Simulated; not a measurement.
# Pt4Ge4, PBE: a self-consistent calculation at fixed positions

Program: an electronic-structure code (development build), plane waves with its own PAW datasets. The cell matches entry 9008939 of the Crystallography Open Database, at 1.029 times its volume per atom.

## Input

Lengths are in Å, energies in eV and positions fractional. Keys for the starting density, mixing and convergence are left out.

```yaml
crystal:
  lattice:
    - [6.146302, 0.0, 0.0]
    - [0.0, 5.786893, 0.0]
    - [0.0, 0.0, 3.736443]
  atoms:
    - { symbol: Pt, position: [0.195, 0.01, 0.25] }
    - { symbol: Pt, position: [0.805, 0.99, 0.75] }
    - { symbol: Pt, position: [0.695, 0.49, 0.75] }
    - { symbol: Pt, position: [0.305, 0.51, 0.25] }
    - { symbol: Ge, position: [0.59, 0.195, 0.25] }
    - { symbol: Ge, position: [0.41, 0.805, 0.75] }
    - { symbol: Ge, position: [0.09, 0.305, 0.75] }
    - { symbol: Ge, position: [0.91, 0.695, 0.25] }
kpoints:
  mp_grid: { grid: [3, 3, 5], shift: [0.0, 0.5, 0.0] }
magnetization:
  spin_polarized: false
scf:
  occupations: { method: fermi_dirac }
  lower_state_search: "off"
hamiltonian:
  pseudopotentials: { kind: paw }
  xc: pbe
basis:
  ecutwfc: 420
```

## Result

- Free energy: -67275.6566 eV per cell, -8409.4571 eV per atom (its zero depends on the PAW datasets)
- Energy extrapolated to zero smearing: -67275.6091 eV per cell
- Valence electrons: 128
- k-points at the start of the run: 12
- Spin: not polarised

Electrons near each atom are the smooth valence density's integral over a sphere (radii in Å: Pt 1.40, Ge 1.40). The spheres may overlap, only waves up to 11 Å⁻¹ are summed, and the values aren't ionic charges.

| Atom | Electrons |
|---|---|
| Pt 1 | 17.15 |
| Pt 2 | 17.15 |
| Pt 3 | 17.15 |
| Pt 4 | 17.15 |
| Ge 5 | 13.12 |
| Ge 6 | 13.12 |
| Ge 7 | 13.12 |
| Ge 8 | 13.12 |

Long-wave Fourier components of the smooth valence density, as its integral over the cell times exp(-iG·r), in electrons:

| h k l | d, Å | Re | Im |
|---|---|---|---|
| 1 1 0 | 4.213 | 5.68 | 0.00 |
| 1 -1 0 | 4.213 | 5.68 | 0.00 |
| 1 0 1 | 3.193 | -21.8 | 0.00 |
| 1 0 -1 | 3.193 | 21.8 | 0.00 |
| 2 0 0 | 3.073 | -17.6 | 0.00 |
| 0 2 0 | 2.893 | 12.6 | 0.00 |
| 1 1 1 | 2.796 | 28.4 | 0.00 |
| 1 1 -1 | 2.796 | -28.4 | 0.00 |
| 1 -1 1 | 2.796 | -28.4 | 0.00 |
| 1 -1 -1 | 2.796 | 28.4 | 0.00 |
| 2 1 0 | 2.714 | -32.4 | 0.00 |
| 2 -1 0 | 2.714 | 32.4 | 0.00 |
| 1 2 0 | 2.618 | 7.70 | 0.00 |
| 1 -2 0 | 2.618 | -7.70 | 0.00 |

This state isn't known to be the ground state.
